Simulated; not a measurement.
# O2HgCs2, r2SCAN: a self-consistent calculation at fixed positions

Program: an electronic-structure code (development build), plane waves with its own PAW datasets. The cell matches entry 1537428 of the Crystallography Open Database, at 1.026 times its volume per atom.

## Input

Lengths are in Å, energies in eV and positions fractional. Keys for the starting density, mixing and convergence are left out.

```yaml
crystal:
  lattice:
    - [0.0, 4.387879, 0.0]
    - [4.387879, 0.0, 0.0]
    - [2.19394, 2.19394, -7.318175]
  atoms:
    - { symbol: O, position: [0.136, 0.136, 0.728] }
    - { symbol: O, position: [0.864, 0.864, 0.272] }
    - { symbol: Hg, position: [0.0, 0.0, 0.0] }
    - { symbol: Cs, position: [0.343, 0.343, 0.314] }
    - { symbol: Cs, position: [0.657, 0.657, 0.686] }
kpoints:
  mp_grid: { grid: [4, 4, 3], shift: [0.0, 0.0, 0.5] }
magnetization:
  spin_polarized: false
scf:
  occupations: { method: fermi_dirac }
  lower_state_search: "off"
hamiltonian:
  pseudopotentials: { kind: paw }
  xc: r2scan
basis:
  ecutwfc: 500
```

## Result

- Free energy: -26337.3641 eV per cell, -5267.4728 eV per atom (its zero depends on the PAW datasets)
- Energy extrapolated to zero smearing: -26337.3641 eV per cell
- Valence electrons: 50
- k-points at the start of the run: 17
- Spin: not polarised

Electrons near each atom are the smooth valence density's integral over a sphere (radii in Å: O 0.95, Hg 1.40, Cs 1.40). The spheres may overlap, only waves up to 11 Å⁻¹ are summed, and the values aren't ionic charges.

| Atom | Electrons |
|---|---|
| O 1 | 5.59 |
| O 2 | 5.59 |
| Hg 3 | 18.84 |
| Cs 4 | 6.70 |
| Cs 5 | 6.70 |

Long-wave Fourier components of the smooth valence density, as its integral over the cell times exp(-iG·r), in electrons:

| h k l | d, Å | Re | Im |
|---|---|---|---|
| 0 0 1 | 7.318 | 10.9 | 0.00 |
| 0 1 0 | 4.203 | 17.1 | 0.00 |
| 0 1 1 | 4.203 | 17.1 | 0.00 |
| 1 0 0 | 4.203 | 17.1 | 0.00 |
| 1 0 1 | 4.203 | 17.1 | 0.00 |
| 0 0 2 | 3.659 | -1.59 | 0.00 |
| 0 1 2 | 3.263 | 12.1 | 0.00 |
| 1 0 2 | 3.263 | 12.1 | 0.00 |
| 1 0 -1 | 3.263 | 12.1 | 0.00 |
| 0 1 -1 | 3.263 | 12.1 | 0.00 |
| 1 1 1 | 3.103 | 28.4 | 0.00 |
| 1 -1 0 | 3.103 | 28.4 | 0.00 |
| 1 1 0 | 2.857 | 8.60 | 0.00 |
| 1 1 2 | 2.857 | 8.60 | 0.00 |

This state isn't known to be the ground state.
